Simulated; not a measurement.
# Pr4Pd2As4O2, PBE +U: a self-consistent calculation at fixed positions

Program: an electronic-structure code (development build), plane waves with its own PAW datasets. The cell is a slab in vacuum. It was generated, and needn't be a real material.

## Input

Lengths are in Å, energies in eV and positions fractional. Keys for the starting density, mixing and convergence are left out.

```yaml
crystal:
  lattice:
    - [7.539389, 0.0, 0.0]
    - [-1.230746, -4.209596, 0.0]
    - [0.0, 0.0, 23.23840097]
  atoms:
    - { symbol: Pr, position: [0.912512, 0.301605, 0.50212057], spin: -2.0 }
    - { symbol: Pr, position: [0.012606, 0.845771, 0.37454168], spin: -2.0 }
    - { symbol: Pr, position: [0.634061, 0.225843, 0.36577388], spin: -2.0 }
    - { symbol: Pr, position: [0.342456, 0.017097, 0.51383994], spin: -2.0 }
    - { symbol: Pd, position: [0.624849, 0.682514, 0.55082578], spin: 1.0 }
    - { symbol: Pd, position: [0.215635, 0.943499, 0.63422612], spin: 1.0 }
    - { symbol: As, position: [0.17235, 0.435553, 0.58521933] }
    - { symbol: As, position: [0.652653, 0.170166, 0.60612491] }
    - { symbol: As, position: [0.618909, 0.662554, 0.44996432] }
    - { symbol: As, position: [0.314684, 0.565324, 0.42432397] }
    - { symbol: O, position: [0.909084, 0.31896, 0.39885814] }
    - { symbol: O, position: [0.053772, 0.927902, 0.48794108] }
kpoints:
  mp_grid: { grid: [3, 4, 1], shift: [0.5, 0.5, 0.0] }
magnetization:
  spin_polarized: true
scf:
  occupations: { method: methfessel_paxton, width: 0.0119 }
hamiltonian:
  pseudopotentials: { kind: paw }
  xc: pbe
  hubbard:
    projectors: all-electron-ortho-atomic
    sites: [{ species: Pr, l: f, u_eff: 4.36 }]
efield:
  axis: 3
  dipole_correction: true
basis:
  ecutwfc: 420
```

## Result

- Free energy: -62248.1335 eV per cell, -5187.3445 eV per atom (its zero depends on the PAW datasets)
- Energy extrapolated to zero smearing: -62248.1335 eV per cell
- Valence electrons: 160
- k-points at the start of the run: 6
- Spin: collinear
- Total spin moment of the cell: about -9.1 μB

Electrons near each atom are the smooth valence density's integral over a sphere (radii in Å: Pr 1.40, Pd 1.40, As 1.40, O 0.95). The spheres may overlap, only waves up to 11 Å⁻¹ are summed, and the values aren't ionic charges. The spin moments are the program's own, from other spheres that don't overlap.

| Atom | Electrons | Spin moment, μB |
|---|---|---|
| Pr 1 | 10.52 | -1.85 |
| Pr 2 | 10.37 | -1.98 |
| Pr 3 | 10.55 | -1.90 |
| Pr 4 | 10.56 | -1.84 |
| Pd 5 | 17.45 | 0.01 |
| Pd 6 | 17.15 | 0.02 |
| As 7 | 14.18 | 0.02 |
| As 8 | 13.90 | 0.01 |
| As 9 | 14.48 | 0.01 |
| As 10 | 14.23 | 0.01 |
| O 11 | 5.74 | 0.03 |
| O 12 | 5.68 | 0.03 |

Long-wave Fourier components of the smooth valence density, as its integral over the cell times exp(-iG·r), in electrons:

| h k l | d, Å | Re | Im |
|---|---|---|---|
| 0 0 1 | 23.238 | -134 | 3.09 |
| 0 0 2 | 11.619 | 72.9 | -6.02 |
| 0 0 3 | 7.746 | -8.55 | 7.13 |
| 1 0 0 | 7.237 | -8.20 | -3.50 |
| 1 0 1 | 6.909 | 21.0 | -1.29 |
| 1 0 -1 | 6.909 | -3.95 | 4.49 |
| 1 0 2 | 6.143 | -23.4 | 7.56 |
| 1 0 -2 | 6.143 | 5.83 | -1.69 |
| 0 0 4 | 5.810 | -29.7 | -4.93 |
| 1 0 3 | 5.288 | 12.0 | -11.6 |
| 1 0 -3 | 5.288 | 2.66 | -2.78 |
| 0 0 5 | 4.648 | 34.1 | 0.36 |
| 1 0 4 | 4.530 | 6.51 | 10.5 |
| 1 0 -4 | 4.530 | -12.6 | 6.08 |

This state isn't known to be the ground state. An open f shell has many self-consistent states, and a run often ends in a higher one.
